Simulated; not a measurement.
# K4ZnAs2, a composed functional: a self-consistent calculation at fixed positions

Program: an electronic-structure code (development build), plane waves with its own PAW datasets. The cell is a slab in vacuum. It was generated, and needn't be a real material.

## Input

Lengths are in Å, energies in eV and positions fractional. Keys for the starting density, mixing and convergence are left out.

```yaml
crystal:
  lattice:
    - [5.80054, 0.0, 0.0]
    - [2.681331, 5.030906, 0.0]
    - [0.0, 0.0, 23.9506045]
  atoms:
    - { symbol: K, position: [0.796612, 0.829135, 0.3548971] }
    - { symbol: K, position: [0.572999, 0.439905, 0.6451029] }
    - { symbol: K, position: [0.877864, 0.832509, 0.56612466] }
    - { symbol: K, position: [0.44888, 0.497666, 0.44534179] }
    - { symbol: Zn, position: [0.165258, 0.190094, 0.49238682] }
    - { symbol: As, position: [0.172384, 0.101607, 0.59614425] }
    - { symbol: As, position: [0.223885, 0.109191, 0.40163257] }
kpoints:
  mp_grid: { grid: [4, 4, 1], shift: [0.5, 0.5, 0.0] }
magnetization:
  spin_polarized: false
scf:
  occupations: { method: fermi_dirac, width: 0.0167 }
  lower_state_search: "off"
hamiltonian:
  pseudopotentials: { kind: paw }
  xc: { exchange: { b88: 0.85, rpbe: 0.15 }, correlation: pbe }
efield:
  axis: 3
  dipole_correction: true
  amplitude: -0.017
basis:
  ecutwfc: 420
```

## Result

- Free energy: -19230.7295 eV per cell, -2747.2471 eV per atom (its zero depends on the PAW datasets)
- Energy extrapolated to zero smearing: -19230.7295 eV per cell
- Valence electrons: 78
- k-points at the start of the run: 8
- Spin: not polarised

Electrons near each atom are the smooth valence density's integral over a sphere (radii in Å: K 1.40, Zn 1.40, As 1.40). The spheres may overlap, only waves up to 11 Å⁻¹ are summed, and the values aren't ionic charges.

| Atom | Electrons |
|---|---|
| K 1 | 7.82 |
| K 2 | 7.82 |
| K 3 | 7.88 |
| K 4 | 7.86 |
| Zn 5 | 11.32 |
| As 6 | 13.95 |
| As 7 | 14.09 |

Long-wave Fourier components of the smooth valence density, as its integral over the cell times exp(-iG·r), in electrons:

| h k l | d, Å | Re | Im |
|---|---|---|---|
| 0 0 1 | 23.951 | -63.8 | -0.14 |
| 0 0 2 | 11.975 | 29.9 | 0.34 |
| 0 0 3 | 7.984 | 4.38 | -0.70 |
| 0 0 4 | 5.988 | -22.9 | 1.32 |
| 1 0 0 | 5.119 | 7.79 | -21.3 |
| 0 1 0 | 5.031 | 17.8 | -16.3 |
| 1 0 1 | 5.006 | -9.02 | 20.4 |
| 1 0 -1 | 5.006 | -6.59 | 20.9 |
| 1 1 0 | 4.930 | -8.02 | -19.0 |
| 0 1 1 | 4.923 | -11.8 | 11.1 |
| 0 1 -1 | 4.923 | -18.7 | 19.1 |
| 1 1 1 | 4.829 | 10.1 | 26.1 |
| 1 1 -1 | 4.829 | 4.68 | 7.70 |
| 0 0 5 | 4.790 | 22.4 | -2.29 |

This state isn't known to be the ground state.
